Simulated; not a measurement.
# Se8Mo2Sn2Ag4, PBE: a self-consistent calculation at fixed positions

Program: an electronic-structure code (development build), plane waves with its own PAW datasets. The cell is a crystal's, with a point defect. It was generated, and needn't be a real material.

## Input

Lengths are in Å, energies in eV and positions fractional. Keys for the starting density, mixing and convergence are left out.

```yaml
crystal:
  lattice:
    - [7.982727, 0.182266, 0.081524]
    - [0.158117, 7.202872, -0.049082]
    - [0.067351, -0.046742, 6.753226]
  atoms:
    - { symbol: Se, position: [0.002183, 0.637378, 0.155096] }
    - { symbol: Se, position: [0.498632, 0.361487, 0.649881] }
    - { symbol: Mo, position: [0.002387, 0.641437, 0.531337] }
    - { symbol: Mo, position: [0.500791, 0.356949, 0.029414] }
    - { symbol: Se, position: [0.260367, 0.175617, 0.132656] }
    - { symbol: Se, position: [0.247463, 0.823989, 0.627529] }
    - { symbol: Se, position: [0.74322, 0.179503, 0.131476] }
    - { symbol: Se, position: [0.752488, 0.819473, 0.628311] }
    - { symbol: Sn, position: [0.000785, 0.339659, 0.035264] }
    - { symbol: Ag, position: [0.498119, 0.663197, 0.531221] }
    - { symbol: Ag, position: [0.250039, 0.157146, 0.505422] }
    - { symbol: Sn, position: [0.246291, 0.843012, 0.999533] }
    - { symbol: Ag, position: [0.750227, 0.158469, 0.504405] }
    - { symbol: Ag, position: [0.748706, 0.842205, 0.00297] }
    - { symbol: Se, position: [0.993869, 0.324571, 0.65712] }
    - { symbol: Se, position: [0.505479, 0.684677, 0.166924] }
kpoints:
  mp_grid: { grid: [3, 3, 3], shift: [0.0, 0.5, 0.0] }
magnetization:
  spin_polarized: false
scf:
  occupations: { method: fermi_dirac }
  lower_state_search: "off"
hamiltonian:
  pseudopotentials: { kind: paw }
  xc: pbe
basis:
  ecutwfc: 420
```

## Result

- Free energy: -96072.5463 eV per cell, -6004.5341 eV per atom (its zero depends on the PAW datasets)
- Energy extrapolated to zero smearing: -96072.3910 eV per cell
- Valence electrons: 260
- k-points at the start of the run: 14
- Spin: not polarised

Electrons near each atom are the smooth valence density's integral over a sphere (radii in Å: Se 1.40, Mo 1.40, Sn 1.40, Ag 1.40). The spheres may overlap, only waves up to 11 Å⁻¹ are summed, and the values aren't ionic charges.

| Atom | Electrons |
|---|---|
| Se 1 | 15.33 |
| Se 2 | 15.20 |
| Mo 3 | 12.65 |
| Mo 4 | 12.64 |
| Se 5 | 15.33 |
| Se 6 | 15.33 |
| Se 7 | 15.30 |
| Se 8 | 15.25 |
| Sn 9 | 12.63 |
| Ag 10 | 18.46 |
| Ag 11 | 18.16 |
| Sn 12 | 12.37 |
| Ag 13 | 18.16 |
| Ag 14 | 18.16 |
| Se 15 | 15.24 |
| Se 16 | 15.21 |

Long-wave Fourier components of the smooth valence density, as its integral over the cell times exp(-iG·r), in electrons:

| h k l | d, Å | Re | Im |
|---|---|---|---|
| 1 0 0 | 7.976 | -6.15 | 5.55 |
| 0 1 0 | 7.197 | -1.53 | 0.43 |
| 0 0 1 | 6.752 | -12.0 | 0.46 |
| 1 1 0 | 5.467 | -2.62 | -6.14 |
| 1 -1 0 | 5.227 | 5.10 | 10.0 |
| 1 0 1 | 5.206 | 5.47 | 6.42 |
| 1 0 -1 | 5.101 | 4.87 | 4.61 |
| 0 1 -1 | 4.960 | 5.11 | 2.12 |
| 0 1 1 | 4.889 | -4.06 | 1.09 |
| 1 1 1 | 4.255 | -8.68 | 13.9 |
| 1 1 -1 | 4.242 | -10.5 | 2.14 |
| 1 -1 1 | 4.182 | -0.74 | 2.33 |
| 1 -1 -1 | 4.086 | 0.05 | -7.19 |
| 2 0 0 | 3.988 | -10.2 | -0.27 |

This state isn't known to be the ground state.
